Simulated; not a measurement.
# Sb2Cd2Br2S4, a composed functional: a self-consistent calculation at fixed positions

Program: an electronic-structure code (development build), plane waves with its own PAW datasets. The cell is a slab in vacuum. It was generated, and needn't be a real material.

## Input

Lengths are in Å, energies in eV and positions fractional. Keys for the starting density, mixing and convergence are left out.

```yaml
crystal:
  lattice:
    - [6.665467, 0.0, 0.0]
    - [-0.294784, 9.791035, 0.0]
    - [0.0, 0.0, 14.164322]
  atoms:
    - { symbol: Sb, position: [0.521153, 0.320692, 0.11861] }
    - { symbol: Sb, position: [0.284596, 0.69922, 0.243565] }
    - { symbol: Cd, position: [0.001703, 0.022369, 0.051142] }
    - { symbol: Cd, position: [0.957181, 0.497265, 0.047438] }
    - { symbol: Br, position: [0.634309, 0.94518, 0.136269] }
    - { symbol: Br, position: [0.156961, 0.078913, 0.215558] }
    - { symbol: S, position: [0.628632, 0.558162, 0.151368] }
    - { symbol: S, position: [0.13779, 0.470462, 0.223737] }
    - { symbol: S, position: [0.801707, 0.257301, 0.027948] }
    - { symbol: S, position: [0.124858, 0.744661, 0.064414] }
kpoints:
  mp_grid: { grid: [3, 2, 1], shift: [0.5, 0.0, 0.0] }
magnetization:
  spin_polarized: false
scf:
  occupations: { method: fermi_dirac, width: 0.0115 }
  lower_state_search: "off"
hamiltonian:
  pseudopotentials: { kind: paw }
  xc: { exchange: { pbe: 0.1, rpbe: 0.9 }, correlation: pbesol }
basis:
  ecutwfc: 420
```

## Result

- Free energy: -38770.0517 eV per cell, -3877.0052 eV per atom (its zero depends on the PAW datasets)
- Energy extrapolated to zero smearing: -38770.0517 eV per cell
- Valence electrons: 108
- k-points at the start of the run: 4
- Spin: not polarised

Electrons near each atom are the smooth valence density's integral over a sphere (radii in Å: Sb 1.40, Cd 1.40, Br 1.40, S 1.32). The spheres may overlap, only waves up to 11 Å⁻¹ are summed, and the values aren't ionic charges.

| Atom | Electrons |
|---|---|
| Sb 1 | 12.94 |
| Sb 2 | 12.78 |
| Cd 3 | 18.52 |
| Cd 4 | 18.60 |
| Br 5 | 6.01 |
| Br 6 | 6.04 |
| S 7 | 5.18 |
| S 8 | 5.20 |
| S 9 | 5.32 |
| S 10 | 5.09 |

Long-wave Fourier components of the smooth valence density, as the integral over the cell of the density times exp(-iG·r), in electrons:

| h k l | d, Å | Re | Im |
|---|---|---|---|
| 0 0 1 | 14.164 | 69.7 | -61.9 |
| 0 1 0 | 9.791 | -9.79 | -2.24 |
| 0 1 1 | 8.054 | 0.11 | -2.26 |
| 0 1 -1 | 8.054 | -7.91 | -17.0 |
| 0 0 2 | 7.082 | 13.1 | -56.4 |
| 1 0 0 | 6.662 | 24.2 | -5.73 |
| 1 0 1 | 6.029 | 12.5 | 7.86 |
| 1 0 -1 | 6.029 | 37.8 | 11.5 |
| 0 1 2 | 5.738 | -4.53 | -9.66 |
| 0 1 -2 | 5.738 | 11.1 | -17.3 |
| 1 -1 0 | 5.587 | -9.92 | -4.70 |
| 1 1 0 | 5.433 | 20.6 | 1.59 |
| 1 -1 1 | 5.197 | -2.86 | -4.38 |
| 1 -1 -1 | 5.197 | -3.87 | -14.7 |

This state isn't known to be the ground state.
